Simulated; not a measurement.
# Tb4Sn2S10, PBEsol: a self-consistent calculation at fixed positions

Program: an electronic-structure code (development build), plane waves with its own PAW datasets. The cell is strained, with displaced atoms. It was generated, and needn't be a real material.

## Input

Lengths are in Å, energies in eV and positions fractional. Keys for the starting density, mixing and convergence are left out.

```yaml
crystal:
  lattice:
    - [7.923792, 0.004285, -0.022623]
    - [0.006244, 11.54927, -0.016538]
    - [-0.011156, -0.005596, 3.883545]
  atoms:
    - { symbol: Tb, position: [0.451779, 0.171886, 0.551752] }
    - { symbol: Tb, position: [0.521693, 0.835957, 0.469554] }
    - { symbol: Tb, position: [0.971588, 0.332954, 0.451263] }
    - { symbol: Tb, position: [0.049376, 0.674873, 0.484412] }
    - { symbol: Sn, position: [0.021738, 0.000835, 0.99563] }
    - { symbol: Sn, position: [0.515734, 0.493552, 0.03781] }
    - { symbol: S, position: [0.828288, 0.087314, 0.491099] }
    - { symbol: S, position: [0.17227, 0.908001, 0.534528] }
    - { symbol: S, position: [0.339969, 0.402495, 0.508966] }
    - { symbol: S, position: [0.669539, 0.58675, 0.429981] }
    - { symbol: S, position: [0.173041, 0.192864, 0.010382] }
    - { symbol: S, position: [0.832252, 0.801365, 0.0227] }
    - { symbol: S, position: [0.672301, 0.292631, 0.008773] }
    - { symbol: S, position: [0.307799, 0.698939, 0.990564] }
    - { symbol: S, position: [0.499298, 0.998823, 0.010375] }
    - { symbol: S, position: [0.982332, 0.494697, 0.895966] }
kpoints:
  mp_grid: { grid: [3, 2, 5], shift: [0.5, 0.5, 0.5] }
magnetization:
  spin_polarized: false
scf:
  occupations: { method: gaussian, width: 0.1867 }
  lower_state_search: "off"
hamiltonian:
  pseudopotentials: { kind: paw }
  xc: pbesol
basis:
  ecutwfc: 420
```

## Result

- Free energy: -60096.9761 eV per cell, -3756.0610 eV per atom (its zero depends on the PAW datasets)
- Energy extrapolated to zero smearing: -60095.8003 eV per cell
- Valence electrons: 164
- k-points at the start of the run: 15
- Spin: not polarised

Electrons near each atom are the smooth valence density's integral over a sphere (radii in Å: Tb 1.40, Sn 1.40, S 1.32). The spheres may overlap, only waves up to 11 Å⁻¹ are summed, and the values aren't ionic charges.

| Atom | Electrons |
|---|---|
| Tb 1 | 16.79 |
| Tb 2 | 16.77 |
| Tb 3 | 16.80 |
| Tb 4 | 16.78 |
| Sn 5 | 12.23 |
| Sn 6 | 12.30 |
| S 7 | 5.19 |
| S 8 | 5.35 |
| S 9 | 5.27 |
| S 10 | 5.37 |
| S 11 | 5.31 |
| S 12 | 5.20 |
| S 13 | 5.24 |
| S 14 | 5.25 |
| S 15 | 5.33 |
| S 16 | 5.34 |

Long-wave Fourier components of the smooth valence density, as the integral over the cell of the density times exp(-iG·r), in electrons:

| h k l | d, Å | Re | Im |
|---|---|---|---|
| 0 1 0 | 11.549 | 1.22 | -0.97 |
| 1 0 0 | 7.924 | 0.08 | -5.09 |
| 1 1 0 | 6.537 | -4.99 | -2.69 |
| 1 -1 0 | 6.530 | -7.58 | -4.92 |
| 0 2 0 | 5.775 | -8.65 | 2.59 |
| 1 2 0 | 4.669 | -8.32 | 2.27 |
| 1 -2 0 | 4.664 | 5.98 | 4.69 |
| 2 0 0 | 3.962 | 58.8 | -2.95 |
| 0 0 1 | 3.884 | -26.8 | -5.21 |
| 0 3 0 | 3.850 | -0.26 | -1.42 |
| 2 1 0 | 3.749 | 16.6 | 0.59 |
| 2 -1 0 | 3.746 | -16.4 | 2.56 |
| 0 1 -1 | 3.684 | -3.17 | -5.70 |
| 0 1 1 | 3.678 | 4.58 | 3.62 |

This state isn't known to be the ground state. Spin polarisation was switched off, and a magnetic state may lie much lower.
